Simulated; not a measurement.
# Ag2Fe2S4, a composed functional: a self-consistent calculation at fixed positions

Program: an electronic-structure code (development build), plane waves with its own PAW datasets. The cell is a known structure type with other elements put in, then strained and with its atoms displaced. It was generated, and needn't be a real material.

## Input

Lengths are in Å, energies in eV and positions fractional. Keys for the starting density, mixing and convergence are left out.

```yaml
crystal:
  lattice:
    - [0.025891, 5.319038, 0.050671]
    - [5.336696, 0.025891, -0.075443]
    - [2.755627, 2.622538, -5.316007]
  atoms:
    - { symbol: Ag, position: [0.006878, 0.026662, 0.976929] }
    - { symbol: Ag, position: [0.741088, 0.226888, 0.509688] }
    - { symbol: Fe, position: [0.480344, 0.50298, 0.994028] }
    - { symbol: Fe, position: [0.246689, 0.765028, 0.483749] }
    - { symbol: S, position: [0.401632, 0.392191, 0.734342] }
    - { symbol: S, position: [0.616397, 0.141027, 0.251958] }
    - { symbol: S, position: [0.89478, 0.857833, 0.746984] }
    - { symbol: S, position: [0.153786, 0.632204, 0.239232] }
kpoints:
  mp_grid: { grid: [4, 4, 4], shift: [0.0, 0.0, 0.0] }
magnetization:
  spin_polarized: false
scf:
  occupations: { method: tetrahedron }
  lower_state_search: "off"
hamiltonian:
  pseudopotentials: { kind: paw }
  xc: { exchange: r2scan, correlation: pbe }
basis:
  ecutwfc: 500
```

## Result

- Free energy: -27800.4282 eV per cell, -3475.0535 eV per atom (its zero depends on the PAW datasets)
- Valence electrons: 94
- k-points at the start of the run: 36
- Spin: not polarised

Electrons near each atom are the smooth valence density's integral over a sphere (radii in Å: Ag 1.40, Fe 1.40, S 1.32). The spheres may overlap, only waves up to 11 Å⁻¹ are summed, and the values aren't ionic charges.

| Atom | Electrons |
|---|---|
| Ag 1 | 18.34 |
| Ag 2 | 18.46 |
| Fe 3 | 15.80 |
| Fe 4 | 15.77 |
| S 5 | 5.63 |
| S 6 | 5.58 |
| S 7 | 5.62 |
| S 8 | 5.56 |

Long-wave Fourier components of the smooth valence density, as its integral over the cell times exp(-iG·r), in electrons:

| h k l | d, Å | Re | Im |
|---|---|---|---|
| 0 0 1 | 5.301 | -0.35 | 2.45 |
| 0 1 1 | 4.821 | 0.16 | 1.50 |
| 1 0 0 | 4.791 | 0.76 | -0.76 |
| 1 0 1 | 4.718 | 0.17 | -2.20 |
| 0 1 0 | 4.712 | 4.66 | -3.92 |
| 1 1 1 | 3.786 | 0.01 | -1.69 |
| 1 -1 0 | 3.748 | -0.10 | 2.30 |
| 1 -1 -1 | 3.109 | 47.7 | -10.2 |
| 1 1 2 | 3.090 | 47.9 | -5.39 |
| 1 1 0 | 3.071 | 49.6 | 10.9 |
| 1 -1 1 | 3.013 | 47.3 | 16.4 |
| 0 1 2 | 2.986 | 0.83 | -0.16 |
| 1 0 -1 | 2.970 | 4.22 | -4.97 |
| 1 0 2 | 2.918 | 4.28 | 2.61 |

This state isn't known to be the ground state.
